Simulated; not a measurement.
# F4W4, r2SCAN: a self-consistent calculation at fixed positions

Program: an electronic-structure code (development build), plane waves with its own PAW datasets. The cell is a known structure type with other elements put in, at an estimated volume. It was generated, and needn't be a real material.

## Input

Lengths are in Å, energies in eV and positions fractional. Keys for the starting density, mixing and convergence are left out.

```yaml
crystal:
  lattice:
    - [4.311337, 0.0, 0.0]
    - [0.0, 4.311337, 0.0]
    - [0.0, 0.0, 4.311337]
  atoms:
    - { symbol: F, position: [0.5, 0.0, 0.0] }
    - { symbol: F, position: [0.0, 0.0, 0.5] }
    - { symbol: F, position: [0.0, 0.5, 0.0] }
    - { symbol: F, position: [0.5, 0.5, 0.5] }
    - { symbol: W, position: [0.0, 0.0, 0.0] }
    - { symbol: W, position: [0.0, 0.5, 0.5] }
    - { symbol: W, position: [0.5, 0.5, 0.0] }
    - { symbol: W, position: [0.5, 0.0, 0.5] }
kpoints:
  mp_grid: { grid: [4, 4, 4], shift: [0.0, 0.0, 0.0] }
magnetization:
  spin_polarized: false
scf:
  occupations: { method: methfessel_paxton, width: 0.199 }
  lower_state_search: "off"
hamiltonian:
  pseudopotentials: { kind: paw }
  xc: r2scan
basis:
  ecutwfc: 500
```

## Result

- Free energy: -44803.1366 eV per cell, -5600.3921 eV per atom (its zero depends on the PAW datasets)
- Energy extrapolated to zero smearing: -44803.1317 eV per cell
- Valence electrons: 84
- k-points at the start of the run: 10
- Spin: not polarised

Electrons near each atom are the smooth valence density's integral over a sphere (radii in Å: F 0.96, W 1.40). The spheres may overlap, only waves up to 11 Å⁻¹ are summed, and the values aren't ionic charges.

| Atom | Electrons |
|---|---|
| F 1 | 6.97 |
| F 2 | 6.97 |
| F 3 | 6.97 |
| F 4 | 6.97 |
| W 5 | 12.78 |
| W 6 | 12.78 |
| W 7 | 12.78 |
| W 8 | 12.78 |

Long-wave Fourier components of the smooth valence density, as its integral over the cell times exp(-iG·r), in electrons:

| h k l | d, Å | Re | Im |
|---|---|---|---|
| 1 1 1 | 2.489 | 4.28 | 0.00 |
| 1 1 -1 | 2.489 | 4.28 | 0.00 |
| 1 -1 1 | 2.489 | 4.28 | 0.00 |
| 1 -1 -1 | 2.489 | 4.28 | 0.00 |
| 0 0 2 | 2.156 | 34.7 | 0.00 |
| 0 2 0 | 2.156 | 34.7 | 0.00 |
| 2 0 0 | 2.156 | 34.7 | 0.00 |
| 0 2 2 | 1.524 | 19.4 | 0.00 |
| 0 2 -2 | 1.524 | 19.4 | 0.00 |
| 2 0 2 | 1.524 | 19.4 | 0.00 |
| 2 0 -2 | 1.524 | 19.4 | 0.00 |
| 2 2 0 | 1.524 | 19.4 | 0.00 |
| 2 -2 0 | 1.524 | 19.4 | 0.00 |

This state isn't known to be the ground state.
